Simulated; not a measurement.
# In4Au4, r2SCAN: a self-consistent calculation at fixed positions

Program: an electronic-structure code (development build), plane waves with its own PAW datasets. The cell is a slab in vacuum. It was generated, and needn't be a real material.

## Input

Lengths are in Å, energies in eV and positions fractional. Keys for the starting density, mixing and convergence are left out.

```yaml
crystal:
  lattice:
    - [4.148976, 0.0, 0.0]
    - [2.159961, 5.567735, 0.0]
    - [0.0, 0.0, 20.057658]
  atoms:
    - { symbol: In, position: [0.399668, 0.200757, 0.052896] }
    - { symbol: In, position: [0.392398, 0.197003, 0.259919] }
    - { symbol: In, position: [0.592762, 0.799567, 0.160073] }
    - { symbol: In, position: [0.579971, 0.8078, 0.365754] }
    - { symbol: Au, position: [0.127245, 0.729206, 0.046648] }
    - { symbol: Au, position: [0.119279, 0.711356, 0.258619] }
    - { symbol: Au, position: [0.845823, 0.280408, 0.161368] }
    - { symbol: Au, position: [0.85601, 0.298664, 0.368763] }
kpoints:
  mp_grid: { grid: [5, 3, 1], shift: [0.0, 0.0, 0.0] }
magnetization:
  spin_polarized: false
scf:
  occupations: { method: fermi_dirac }
  lower_state_search: "off"
hamiltonian:
  pseudopotentials: { kind: paw }
  xc: r2scan
basis:
  ecutwfc: 500
```

## Result

- Free energy: -75099.5700 eV per cell, -9387.4463 eV per atom (its zero depends on the PAW datasets)
- Energy extrapolated to zero smearing: -75099.5233 eV per cell
- Valence electrons: 128
- k-points at the start of the run: 8
- Spin: not polarised

Electrons near each atom are the smooth valence density's integral over a sphere (radii in Å: In 1.40, Au 1.40). The spheres may overlap, only waves up to 11 Å⁻¹ are summed, and the values aren't ionic charges.

| Atom | Electrons |
|---|---|
| In 1 | 11.26 |
| In 2 | 11.37 |
| In 3 | 11.35 |
| In 4 | 11.29 |
| Au 5 | 17.70 |
| Au 6 | 17.80 |
| Au 7 | 17.80 |
| Au 8 | 17.71 |

Long-wave Fourier components of the smooth valence density, as its integral over the cell times exp(-iG·r), in electrons:

| h k l | d, Å | Re | Im |
|---|---|---|---|
| 0 0 1 | 20.058 | 23.8 | -91.2 |
| 0 0 2 | 10.029 | -21.5 | -11.2 |
| 0 0 3 | 6.686 | 16.4 | -14.9 |
| 0 1 0 | 5.568 | -0.31 | 0.33 |
| 0 1 1 | 5.365 | 0.03 | 7.31 |
| 0 1 -1 | 5.365 | 3.86 | 6.00 |
| 0 0 4 | 5.014 | -7.88 | -15.0 |
| 0 1 2 | 4.868 | 3.71 | 0.44 |
| 0 1 -2 | 4.868 | -1.58 | 4.58 |
| 0 1 3 | 4.279 | -6.10 | 6.13 |
| 0 1 -3 | 4.279 | 5.09 | 7.39 |
| 0 0 5 | 4.011 | 14.2 | -3.80 |
| 1 1 0 | 3.907 | 4.47 | 0.32 |
| 1 0 0 | 3.868 | 6.95 | 1.33 |

This state isn't known to be the ground state.
